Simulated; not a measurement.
# Yb2B2, a composed functional: a self-consistent calculation at fixed positions

Program: an electronic-structure code (development build), plane waves with its own PAW datasets. The cell is a known structure type with other elements put in, then strained and with its atoms displaced. It was generated, and needn't be a real material.

## Input

Lengths are in Å, energies in eV and positions fractional. Keys for the starting density, mixing and convergence are left out.

```yaml
crystal:
  lattice:
    - [3.834145, 0.001736, 0.029903]
    - [1.914928, -4.702112, 0.053477]
    - [-0.026977, 0.028141, -3.48797]
  atoms:
    - { symbol: Yb, position: [0.123593, 0.731152, 0.76346] }
    - { symbol: Yb, position: [0.838672, 0.283482, 0.279134] }
    - { symbol: B, position: [0.444784, 0.113809, 0.774408] }
    - { symbol: B, position: [0.587836, 0.85153, 0.253333] }
kpoints:
  mp_grid: { grid: [5, 4, 5], shift: [0.5, 0.0, 0.0] }
magnetization:
  spin_polarized: false
scf:
  occupations: { method: fermi_dirac }
  lower_state_search: standard
hamiltonian:
  pseudopotentials: { kind: paw }
  xc: { exchange: r2scan, correlation: pbe }
basis:
  ecutwfc: 500
```

## Result

- Free energy: -27920.6434 eV per cell, -6980.1608 eV per atom (its zero depends on the PAW datasets)
- Energy extrapolated to zero smearing: -27920.5128 eV per cell
- Valence electrons: 54
- k-points at the start of the run: 51
- Spin: not polarised

Electrons near each atom are the smooth valence density's integral over a sphere (radii in Å: Yb 1.40, B 1.15). The spheres may overlap, only waves up to 11 Å⁻¹ are summed, and the values aren't ionic charges.

| Atom | Electrons |
|---|---|
| Yb 1 | 22.20 |
| Yb 2 | 22.16 |
| B 3 | 2.67 |
| B 4 | 2.70 |

Long-wave Fourier components of the smooth valence density, as its integral over the cell times exp(-iG·r), in electrons:

| h k l | d, Å | Re | Im |
|---|---|---|---|
| 0 1 0 | 4.702 | -3.43 | 0.66 |
| 1 0 0 | 3.551 | 19.2 | 3.04 |
| 1 1 0 | 3.549 | 20.6 | 1.73 |
| 0 0 1 | 3.487 | -1.48 | 0.22 |
| 0 1 -1 | 2.823 | 29.4 | 2.37 |
| 0 1 1 | 2.780 | -28.0 | 5.54 |
| 1 1 -1 | 2.513 | 21.0 | 4.30 |
| 1 0 -1 | 2.499 | -23.9 | -5.84 |
| 1 0 1 | 2.478 | 22.4 | -0.49 |
| 1 1 1 | 2.462 | -23.2 | 1.44 |
| 1 -1 0 | 2.428 | -24.9 | -3.92 |
| 1 2 0 | 2.426 | -24.5 | -0.70 |
| 0 2 0 | 2.351 | -26.5 | 2.32 |
| 1 2 -1 | 2.013 | 14.3 | 2.33 |

This state isn't known to be the ground state.
